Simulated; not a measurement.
# La8Ni8Mg16, r2SCAN: a self-consistent calculation at fixed positions

Program: an electronic-structure code (development build), plane waves with its own PAW datasets. The cell is a slab in vacuum. It was generated, and needn't be a real material.

## Input

Lengths are in Å, energies in eV and positions fractional. Keys for the starting density, mixing and convergence are left out.

```yaml
crystal:
  lattice:
    - [7.648789, 0.0, 0.0]
    - [0.029522, 8.254652, 0.0]
    - [0.0, 0.0, 27.35763674]
  atoms:
    - { symbol: La, position: [0.82694, 0.260956, 0.36767985] }
    - { symbol: La, position: [0.464006, 0.268721, 0.45831406] }
    - { symbol: La, position: [0.007717, 0.239969, 0.56641012] }
    - { symbol: La, position: [0.64282, 0.248885, 0.67337703] }
    - { symbol: La, position: [0.741466, 0.753742, 0.32937107] }
    - { symbol: La, position: [0.332741, 0.764251, 0.42989938] }
    - { symbol: La, position: [0.922155, 0.763638, 0.53209332] }
    - { symbol: La, position: [0.497779, 0.729606, 0.62911391] }
    - { symbol: Ni, position: [0.197209, 0.235701, 0.37789046] }
    - { symbol: Ni, position: [0.801613, 0.269715, 0.4791689] }
    - { symbol: Ni, position: [0.383959, 0.242596, 0.57611194] }
    - { symbol: Ni, position: [0.98222, 0.262484, 0.68930065] }
    - { symbol: Ni, position: [0.378532, 0.751146, 0.31069935] }
    - { symbol: Ni, position: [0.968966, 0.756963, 0.40677911] }
    - { symbol: Ni, position: [0.547274, 0.745763, 0.51844541] }
    - { symbol: Ni, position: [0.172008, 0.753376, 0.62017408] }
    - { symbol: Mg, position: [0.446219, 0.042382, 0.34377623] }
    - { symbol: Mg, position: [0.04256, 0.041777, 0.44647658] }
    - { symbol: Mg, position: [0.652986, 0.039111, 0.54438815] }
    - { symbol: Mg, position: [0.199012, 0.051732, 0.64652354] }
    - { symbol: Mg, position: [0.155578, 0.546772, 0.34530972] }
    - { symbol: Mg, position: [0.710356, 0.552317, 0.44214356] }
    - { symbol: Mg, position: [0.268888, 0.529811, 0.53594208] }
    - { symbol: Mg, position: [0.88487, 0.565874, 0.64325715] }
    - { symbol: Mg, position: [0.117379, 0.940989, 0.34475741] }
    - { symbol: Mg, position: [0.709222, 0.952923, 0.44183417] }
    - { symbol: Mg, position: [0.304834, 0.937451, 0.54613924] }
    - { symbol: Mg, position: [0.917214, 0.93368, 0.64639219] }
    - { symbol: Mg, position: [0.458343, 0.428393, 0.34406583] }
    - { symbol: Mg, position: [0.038952, 0.465924, 0.44734778] }
    - { symbol: Mg, position: [0.646189, 0.444573, 0.54983528] }
    - { symbol: Mg, position: [0.25135, 0.419143, 0.65358646] }
kpoints:
  mp_grid: { grid: [3, 2, 1], shift: [0.0, 0.5, 0.0] }
magnetization:
  spin_polarized: false
scf:
  occupations: { method: fermi_dirac }
hamiltonian:
  pseudopotentials: { kind: paw }
  xc: r2scan
efield:
  axis: 3
  dipole_correction: true
basis:
  ecutwfc: 500
```

## Result

- Free energy: -127696.9804 eV per cell, -3990.5306 eV per atom (its zero depends on the PAW datasets)
- Energy extrapolated to zero smearing: -127696.5429 eV per cell
- Valence electrons: 392
- k-points at the start of the run: 3
- Spin: not polarised

Electrons near each atom are the smooth valence density's integral over a sphere (radii in Å: La 1.40, Ni 1.38, Mg 1.40). The spheres may overlap, only waves up to 11 Å⁻¹ are summed, and the values aren't ionic charges.

| Atom | Electrons |
|---|---|
| La 1 | 8.24 |
| La 2 | 8.29 |
| La 3 | 8.25 |
| La 4 | 8.20 |
| La 5 | 8.21 |
| La 6 | 8.24 |
| La 7 | 8.23 |
| La 8 | 8.30 |
| Ni 9 | 17.53 |
| Ni 10 | 17.71 |
| Ni 11 | 17.48 |
| Ni 12 | 17.43 |
| Ni 13 | 17.42 |
| Ni 14 | 17.67 |
| Ni 15 | 17.59 |
| Ni 16 | 17.67 |
| Mg 17 | 9.01 |
| Mg 18 | 9.06 |
| Mg 19 | 9.03 |
| Mg 20 | 9.10 |
| Mg 21 | 9.03 |
| Mg 22 | 9.10 |
| Mg 23 | 8.97 |
| Mg 24 | 8.91 |
| Mg 25 | 9.09 |
| Mg 26 | 9.04 |
| Mg 27 | 9.08 |
| Mg 28 | 9.04 |
| Mg 29 | 8.98 |
| Mg 30 | 9.08 |
| Mg 31 | 9.05 |
| Mg 32 | 8.95 |

Long-wave Fourier components of the smooth valence density, as the integral over the cell of the density times exp(-iG·r), in electrons:

| h k l | d, Å | Re | Im |
|---|---|---|---|
| 0 0 1 | 27.358 | -293 | -6.92 |
| 0 0 2 | 13.679 | 84.5 | 7.32 |
| 0 0 3 | 9.119 | 64.9 | -1.17 |
| 0 1 0 | 8.255 | -0.07 | 1.00 |
| 0 1 1 | 7.903 | 28.1 | -2.89 |
| 0 1 -1 | 7.903 | -28.0 | 1.19 |
| 1 0 0 | 7.649 | 14.6 | -26.9 |
| 1 0 1 | 7.366 | -13.5 | 27.6 |
| 1 0 -1 | 7.366 | 0.22 | -6.37 |
| 0 1 2 | 7.067 | -15.1 | 0.88 |
| 0 1 -2 | 7.067 | 13.7 | -1.27 |
| 0 0 4 | 6.839 | -71.0 | -5.51 |
| 1 0 2 | 6.676 | -16.6 | 27.2 |
| 1 0 -2 | 6.676 | -7.69 | 23.4 |

This state isn't known to be the ground state. Spin polarisation was switched off, and a magnetic state may lie much lower.
